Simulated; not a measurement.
# P2Pd2Sr, PBEsol with spin-orbit coupling: a self-consistent calculation at fixed positions

Program: an electronic-structure code (development build), plane waves with its own PAW datasets. The cell is strained, with displaced atoms. It was generated, and needn't be a real material.

## Input

Lengths are in Å, energies in eV and positions fractional. Keys for the starting density, mixing and convergence are left out.

```yaml
crystal:
  lattice:
    - [0.007704, 4.281741, -0.001013]
    - [4.296551, 0.007704, -0.001294]
    - [2.153611, 2.145884, -4.951784]
  atoms:
    - { symbol: P, position: [0.363427, 0.369261, 0.223268] }
    - { symbol: P, position: [0.635072, 0.645011, 0.762992] }
    - { symbol: Pd, position: [0.713759, 0.269335, 0.519208], spin: 1, spin_axis: [0.37064, 0.36931, -0.8522] }
    - { symbol: Pd, position: [0.251301, 0.712611, 0.523073], spin: 1, spin_axis: [0.37064, 0.36931, -0.8522] }
    - { symbol: Sr, position: [0.004783, 0.976873, 0.997695] }
kpoints:
  mp_grid: { grid: [5, 5, 4], shift: [0.0, 0.5, 0.5] }
magnetization:
  noncollinear: true
  spin_orbit: true
scf:
  occupations: { method: fermi_dirac }
hamiltonian:
  pseudopotentials: { kind: paw_fr }
  xc: pbesol
basis:
  ecutwfc: 420
```

## Result

- Free energy: -18794.4510 eV per cell, -3758.8902 eV per atom (its zero depends on the PAW datasets)
- Energy extrapolated to zero smearing: -18794.4136 eV per cell
- Valence electrons: 56
- k-points at the start of the run: 100
- Spin: spinor wavefunctions, with every site's spin moment under 0.01 μB

Electrons near each atom are the smooth valence density's integral over a sphere (radii in Å: P 1.39, Pd 1.40, Sr 1.40). The spheres may overlap, only waves up to 11 Å⁻¹ are summed, and the values aren't ionic charges.

| Atom | Electrons |
|---|---|
| P 1 | 4.57 |
| P 2 | 4.78 |
| Pd 3 | 17.41 |
| Pd 4 | 17.41 |
| Sr 5 | 8.12 |

Long-wave Fourier components of the smooth valence density, as its integral over the cell times exp(-iG·r), in electrons:

| h k l | d, Å | Re | Im |
|---|---|---|---|
| 0 0 1 | 4.951 | -22.1 | 4.17 |
| 0 1 1 | 3.942 | 6.00 | 0.65 |
| 0 1 0 | 3.941 | -2.43 | 0.75 |
| 1 0 1 | 3.931 | 5.14 | -0.39 |
| 1 0 0 | 3.929 | -0.76 | -0.58 |
| 1 1 1 | 3.038 | -15.4 | -0.17 |
| 1 -1 0 | 3.027 | -14.3 | -1.83 |
| 0 1 2 | 2.618 | 1.70 | 1.37 |
| 0 1 -1 | 2.617 | 9.24 | 1.09 |
| 1 0 2 | 2.615 | 1.98 | 0.56 |
| 1 0 -1 | 2.613 | 7.51 | 0.29 |
| 1 1 2 | 2.590 | 25.0 | -1.45 |
| 1 1 0 | 2.589 | 23.5 | 3.84 |
| 1 -1 -1 | 2.583 | 23.2 | 2.92 |

This state isn't known to be the ground state.
